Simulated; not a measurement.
# H3LiTm, r2SCAN: a self-consistent calculation at fixed positions

Program: an electronic-structure code (development build), plane waves with its own PAW datasets. The cell is a known structure type with other elements put in, at an estimated volume. It was generated, and needn't be a real material.

## Input

Lengths are in Å, energies in eV and positions fractional. Keys for the starting density, mixing and convergence are left out.

```yaml
crystal:
  lattice:
    - [3.65341026, 0.0, 0.0]
    - [0.0, 3.65341026, 0.0]
    - [0.0, 0.0, 3.65341026]
  atoms:
    - { symbol: H, position: [0.5, 0.0, 0.0] }
    - { symbol: H, position: [0.0, 0.5, 0.0] }
    - { symbol: H, position: [0.0, 0.0, 0.5] }
    - { symbol: Li, position: [0.0, 0.0, 0.0] }
    - { symbol: Tm, position: [0.5, 0.5, 0.5] }
kpoints:
  mp_grid: { grid: [5, 5, 5], shift: [0.0, 0.0, 0.0] }
magnetization:
  spin_polarized: false
scf:
  occupations: { method: cold, width: 0.1173 }
hamiltonian:
  pseudopotentials: { kind: paw }
  xc: r2scan
basis:
  ecutwfc: 500
```

## Result

- Free energy: -13177.5155 eV per cell, -2635.5031 eV per atom (its zero depends on the PAW datasets)
- Energy extrapolated to zero smearing: -13177.5127 eV per cell
- Valence electrons: 29
- k-points at the start of the run: 63 (the crystal's symmetry wasn't imposed)
- Spin: not polarised

Electrons near each atom are the smooth valence density's integral over a sphere (radii in Å: H 0.66, Li 1.40, Tm 1.40). The spheres may overlap, only waves up to 11 Å⁻¹ are summed, and the values aren't ionic charges.

| Atom | Electrons |
|---|---|
| H 1 | 0.66 |
| H 2 | 0.66 |
| H 3 | 0.66 |
| Li 4 | 3.40 |
| Tm 5 | 20.78 |

Long-wave Fourier components of the smooth valence density, as its integral over the cell times exp(-iG·r), in electrons:

| h k l | d, Å | Re | Im |
|---|---|---|---|
| 0 0 1 | 3.653 | -14.5 | 0.00 |
| 0 1 0 | 3.653 | -14.5 | 0.00 |
| 1 0 0 | 3.653 | -14.5 | 0.00 |
| 0 1 1 | 2.583 | 15.5 | 0.00 |
| 0 1 -1 | 2.583 | 15.5 | 0.00 |
| 1 0 1 | 2.583 | 15.5 | 0.00 |
| 1 0 -1 | 2.583 | 15.5 | 0.00 |
| 1 1 0 | 2.583 | 15.5 | 0.00 |
| 1 -1 0 | 2.583 | 15.5 | 0.00 |
| 1 1 1 | 2.109 | -12.4 | 0.00 |
| 1 1 -1 | 2.109 | -12.4 | 0.00 |
| 1 -1 1 | 2.109 | -12.4 | 0.00 |
| 1 -1 -1 | 2.109 | -12.4 | 0.00 |
| 0 0 2 | 1.827 | 13.3 | 0.00 |

This state isn't known to be the ground state.
